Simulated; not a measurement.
# Yb2Fe4, revPBE: a self-consistent calculation at fixed positions

Program: an electronic-structure code (development build), plane waves with its own PAW datasets. The cell is a slab in vacuum. It was generated, and needn't be a real material.

## Input

Lengths are in Å, energies in eV and positions fractional. Keys for the starting density, mixing and convergence are left out.

```yaml
crystal:
  lattice:
    - [4.989483, 0.0, 0.0]
    - [2.514836, -4.424908, 0.0]
    - [0.0, 0.0, 16.939588]
  atoms:
    - { symbol: Yb, position: [0.222295, 0.156203, 0.134659] }
    - { symbol: Yb, position: [0.552332, 0.50727, 0.202956] }
    - { symbol: Fe, position: [0.68439, 0.674796, 0.044341] }
    - { symbol: Fe, position: [0.702163, 0.18245, 0.041157] }
    - { symbol: Fe, position: [0.837808, 0.871913, 0.168197] }
    - { symbol: Fe, position: [0.179917, 0.675078, 0.04929] }
kpoints:
  mp_grid: { grid: [4, 4, 1], shift: [0.0, 0.0, 0.0] }
magnetization:
  spin_polarized: false
scf:
  occupations: { method: fermi_dirac }
  lower_state_search: "off"
hamiltonian:
  pseudopotentials: { kind: paw }
  xc: revpbe
basis:
  ecutwfc: 420
```

## Result

- Free energy: -45535.7127 eV per cell, -7589.2854 eV per atom (its zero depends on the PAW datasets)
- Energy extrapolated to zero smearing: -45535.3123 eV per cell
- Valence electrons: 112
- k-points at the start of the run: 10
- Spin: not polarised

Electrons near each atom are the smooth valence density's integral over a sphere (radii in Å: Yb 1.40, Fe 1.40). The spheres may overlap, only waves up to 11 Å⁻¹ are summed, and the values aren't ionic charges.

| Atom | Electrons |
|---|---|
| Yb 1 | 22.19 |
| Yb 2 | 22.11 |
| Fe 3 | 15.54 |
| Fe 4 | 15.50 |
| Fe 5 | 15.58 |
| Fe 6 | 15.56 |

Long-wave Fourier components of the smooth valence density, as its integral over the cell times exp(-iG·r), in electrons:

| h k l | d, Å | Re | Im |
|---|---|---|---|
| 0 0 1 | 16.940 | 75.9 | -67.2 |
| 0 0 2 | 8.470 | 9.27 | -72.6 |
| 0 0 3 | 5.646 | -19.8 | -30.7 |
| 0 1 0 | 4.425 | -5.87 | 6.12 |
| 1 1 0 | 4.355 | 10.4 | 1.59 |
| 1 0 0 | 4.338 | -11.6 | 11.5 |
| 0 1 1 | 4.281 | 0.75 | 9.70 |
| 0 1 -1 | 4.281 | -1.26 | 0.95 |
| 0 0 4 | 4.235 | -1.05 | -1.64 |
| 1 1 1 | 4.218 | 0.86 | -2.44 |
| 1 1 -1 | 4.218 | 6.45 | 10.5 |
| 1 0 1 | 4.202 | 1.36 | 16.9 |
| 1 0 -1 | 4.202 | -7.83 | -2.25 |
| 0 1 2 | 3.922 | 4.43 | 1.60 |

This state isn't known to be the ground state.
